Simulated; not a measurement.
# Rh2F6, PBE +U: a self-consistent calculation at fixed positions

Program: an electronic-structure code (development build), plane waves with its own PAW datasets. The cell is a known structure type with other elements put in, at an estimated volume. It was generated, and needn't be a real material.

## Input

Lengths are in Å, energies in eV and positions fractional. Keys for the starting density, mixing and convergence are left out.

```yaml
crystal:
  lattice:
    - [0.0, 3.89271332, 3.89271332]
    - [3.89271332, 0.0, 3.89271332]
    - [3.89271332, 3.89271332, 0.0]
  atoms:
    - { symbol: Rh, position: [0.0, 0.0, 0.0], spin: 4.0 }
    - { symbol: Rh, position: [0.5, 0.5, 0.5], spin: 4.0 }
    - { symbol: F, position: [0.75, 0.25, 0.25] }
    - { symbol: F, position: [0.25, 0.75, 0.75] }
    - { symbol: F, position: [0.25, 0.75, 0.25] }
    - { symbol: F, position: [0.75, 0.25, 0.75] }
    - { symbol: F, position: [0.25, 0.25, 0.75] }
    - { symbol: F, position: [0.75, 0.75, 0.25] }
kpoints:
  mp_grid: { grid: [4, 4, 4], shift: [0.0, 0.0, 0.0] }
magnetization:
  spin_polarized: true
scf:
  occupations: { method: fermi_dirac, width: 0.0228 }
hamiltonian:
  pseudopotentials: { kind: paw }
  xc: pbe
  hubbard:
    projectors: all-electron-ortho-atomic
    sites: [{ species: Rh, l: d, u_eff: 1.43 }]
basis:
  ecutwfc: 420
```

## Result

- Free energy: -17648.2725 eV per cell, -2206.0341 eV per atom (its zero depends on the PAW datasets)
- Energy extrapolated to zero smearing: -17648.2715 eV per cell
- Valence electrons: 76
- k-points at the start of the run: 36 (the crystal's symmetry wasn't imposed)
- Spin: collinear, with every site's spin moment under 0.01 μB

Electrons near each atom are the smooth valence density's integral over a sphere (radii in Å: Rh 1.40, F 0.96). The spheres may overlap, only waves up to 11 Å⁻¹ are summed, and the values aren't ionic charges.

| Atom | Electrons |
|---|---|
| Rh 1 | 16.73 |
| Rh 2 | 16.73 |
| F 3 | 6.76 |
| F 4 | 6.76 |
| F 5 | 6.76 |
| F 6 | 6.76 |
| F 7 | 6.76 |
| F 8 | 6.76 |

Long-wave Fourier components of the smooth valence density, as the integral over the cell of the density times exp(-iG·r), in electrons:

| h k l | d, Å | Re | Im |
|---|---|---|---|
| 0 1 1 | 3.893 | 36.8 | 0.00 |
| 1 0 1 | 3.893 | 36.8 | 0.00 |
| 1 1 0 | 3.893 | 36.8 | 0.00 |
| 0 1 -1 | 2.753 | 9.07 | 0.00 |
| 1 0 -1 | 2.753 | 9.08 | 0.00 |
| 1 1 2 | 2.753 | 9.08 | 0.00 |
| 1 -1 0 | 2.753 | 9.07 | 0.00 |
| 1 2 1 | 2.753 | 9.07 | 0.00 |
| 2 1 1 | 2.753 | 9.08 | 0.00 |
| 0 0 2 | 2.248 | -10.9 | 0.00 |
| 0 2 0 | 2.248 | -10.9 | 0.00 |
| 2 0 0 | 2.248 | -10.9 | 0.00 |
| 2 2 2 | 2.248 | -10.9 | 0.00 |
| 0 2 2 | 1.946 | 35.9 | 0.00 |

This state isn't known to be the ground state.
